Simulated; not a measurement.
# Rh3Ga2Ce, a composed functional: a self-consistent calculation at fixed positions

Program: an electronic-structure code (development build), plane waves with its own PAW datasets. The cell is a known structure type with other elements put in, then strained and with its atoms displaced. It was generated, and needn't be a real material.

## Input

Lengths are in Å, energies in eV and positions fractional. Keys for the starting density, mixing and convergence are left out.

```yaml
crystal:
  lattice:
    - [2.798736, 4.849666, 0.004324]
    - [-2.796136, 4.848165, 0.017945]
    - [-0.008177, 0.007718, 3.346969]
  atoms:
    - { symbol: Rh, position: [0.498479, 0.469544, 0.520671] }
    - { symbol: Rh, position: [0.509697, 0.002839, 0.494357] }
    - { symbol: Rh, position: [0.992833, 0.513582, 0.539876] }
    - { symbol: Ga, position: [0.338499, 0.317985, 0.029587] }
    - { symbol: Ga, position: [0.654267, 0.670331, 0.982026] }
    - { symbol: Ce, position: [0.999545, 0.998536, 0.021465] }
kpoints:
  mp_grid: { grid: [4, 4, 5], shift: [0.0, 0.0, 0.5] }
magnetization:
  spin_polarized: false
scf:
  occupations: { method: fermi_dirac }
  lower_state_search: standard
hamiltonian:
  pseudopotentials: { kind: paw }
  xc: { exchange: r2scan, correlation: pbe }
basis:
  ecutwfc: 500
```

## Result

- Free energy: -33415.2852 eV per cell, -5569.2142 eV per atom (its zero depends on the PAW datasets)
- Energy extrapolated to zero smearing: -33415.2104 eV per cell
- Valence electrons: 89
- k-points at the start of the run: 42
- Spin: not polarised

Electrons near each atom are the smooth valence density's integral over a sphere (radii in Å: Rh 1.40, Ga 1.40, Ce 1.40). The spheres may overlap, only waves up to 11 Å⁻¹ are summed, and the values aren't ionic charges.

| Atom | Electrons |
|---|---|
| Rh 1 | 16.82 |
| Rh 2 | 16.89 |
| Rh 3 | 16.75 |
| Ga 4 | 13.50 |
| Ga 5 | 13.17 |
| Ce 6 | 9.30 |

Long-wave Fourier components of the smooth valence density, as its integral over the cell times exp(-iG·r), in electrons:

| h k l | d, Å | Re | Im |
|---|---|---|---|
| 1 1 0 | 4.849 | -17.6 | 3.96 |
| 1 0 0 | 4.847 | -18.3 | 1.12 |
| 0 1 0 | 4.845 | -15.8 | -2.03 |
| 0 0 1 | 3.347 | -10.3 | 2.60 |
| 2 1 0 | 2.800 | 11.3 | -2.07 |
| 1 2 0 | 2.798 | 11.8 | -2.41 |
| 1 -1 0 | 2.797 | 11.0 | -2.98 |
| 0 1 1 | 2.762 | 3.21 | -3.38 |
| 1 1 1 | 2.760 | 6.98 | -4.62 |
| 1 0 -1 | 2.757 | 6.87 | -2.40 |
| 1 0 1 | 2.752 | 2.34 | 0.27 |
| 1 1 -1 | 2.749 | 3.15 | -2.76 |
| 0 1 -1 | 2.745 | 7.73 | 5.50 |
| 2 2 0 | 2.424 | 20.2 | 0.51 |

This state isn't known to be the ground state.
